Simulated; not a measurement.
# CrKP2S7, a composed functional: a self-consistent calculation at fixed positions

Program: an electronic-structure code (development build), plane waves with its own PAW datasets. The cell is a slab in vacuum. It was generated, and needn't be a real material.

## Input

Lengths are in Å, energies in eV and positions fractional. Keys for the starting density, mixing and convergence are left out.

```yaml
crystal:
  lattice:
    - [6.281107, 0.0, 0.0]
    - [0.408264, 6.266767, 0.0]
    - [0.0, 0.0, 22.19451386]
  atoms:
    - { symbol: Cr, position: [0.134539, 0.39846, 0.61702248] }
    - { symbol: K, position: [0.552177, 0.04365, 0.44502323] }
    - { symbol: P, position: [0.02807, 0.958358, 0.57500367] }
    - { symbol: P, position: [0.127657, 0.624233, 0.45803399] }
    - { symbol: S, position: [0.897562, 0.728501, 0.61226054] }
    - { symbol: S, position: [0.321522, 0.472465, 0.52526169] }
    - { symbol: S, position: [0.855476, 0.484756, 0.43381242] }
    - { symbol: S, position: [0.310007, 0.040188, 0.61594295] }
    - { symbol: S, position: [0.836493, 0.228924, 0.57615606] }
    - { symbol: S, position: [0.292582, 0.627961, 0.38297753] }
    - { symbol: S, position: [0.069329, 0.924995, 0.4815619] }
kpoints:
  mp_grid: { grid: [3, 3, 1], shift: [0.5, 0.5, 0.0] }
magnetization:
  spin_polarized: true
scf:
  occupations: { method: fermi_dirac }
hamiltonian:
  pseudopotentials: { kind: paw }
  xc: { exchange: pbe, correlation: pbe }
efield:
  axis: 3
  dipole_correction: true
basis:
  ecutwfc: 420
```

## Result

- Free energy: -12744.3925 eV per cell, -1158.5811 eV per atom (its zero depends on the PAW datasets)
- Energy extrapolated to zero smearing: -12744.3334 eV per cell
- Valence electrons: 75
- k-points at the start of the run: 5
- Spin: collinear
- Total spin moment of the cell: about 3.1 μB

Electrons near each atom are the smooth valence density's integral over a sphere (radii in Å: Cr 1.40, K 1.40, P 1.39, S 1.32). The spheres may overlap, only waves up to 11 Å⁻¹ are summed, and the values aren't ionic charges. The spin moments are the program's own, from other spheres that don't overlap.

| Atom | Electrons | Spin moment, μB |
|---|---|---|
| Cr 1 | 13.08 | 3.01 |
| K 2 | 7.79 | 0.00 |
| P 3 | 5.80 | 0.01 |
| P 4 | 5.78 | 0.01 |
| S 5 | 5.61 | -0.01 |
| S 6 | 5.37 | -0.07 |
| S 7 | 5.34 | -0.08 |
| S 8 | 5.39 | -0.03 |
| S 9 | 5.46 | -0.04 |
| S 10 | 5.43 | -0.06 |
| S 11 | 5.70 | 0.01 |

Long-wave Fourier components of the smooth valence density, as its integral over the cell times exp(-iG·r), in electrons:

| h k l | d, Å | Re | Im |
|---|---|---|---|
| 0 0 1 | 22.195 | -63.4 | 11.6 |
| 0 0 2 | 11.097 | 34.6 | -15.8 |
| 0 0 3 | 7.398 | -3.07 | 10.1 |
| 1 0 0 | 6.268 | 16.5 | -15.1 |
| 0 1 0 | 6.267 | -5.97 | -2.40 |
| 1 0 1 | 6.032 | -8.73 | 21.7 |
| 1 0 -1 | 6.032 | -17.9 | 1.52 |
| 0 1 1 | 6.031 | 10.9 | 1.46 |
| 0 1 -1 | 6.031 | -3.00 | 2.28 |
| 0 0 4 | 5.549 | -17.6 | 2.28 |
| 1 0 2 | 5.457 | -1.50 | -18.5 |
| 1 0 -2 | 5.457 | 12.4 | 11.9 |
| 0 1 2 | 5.457 | -9.70 | 0.64 |
| 0 1 -2 | 5.457 | 11.5 | -1.39 |

This state isn't known to be the ground state.
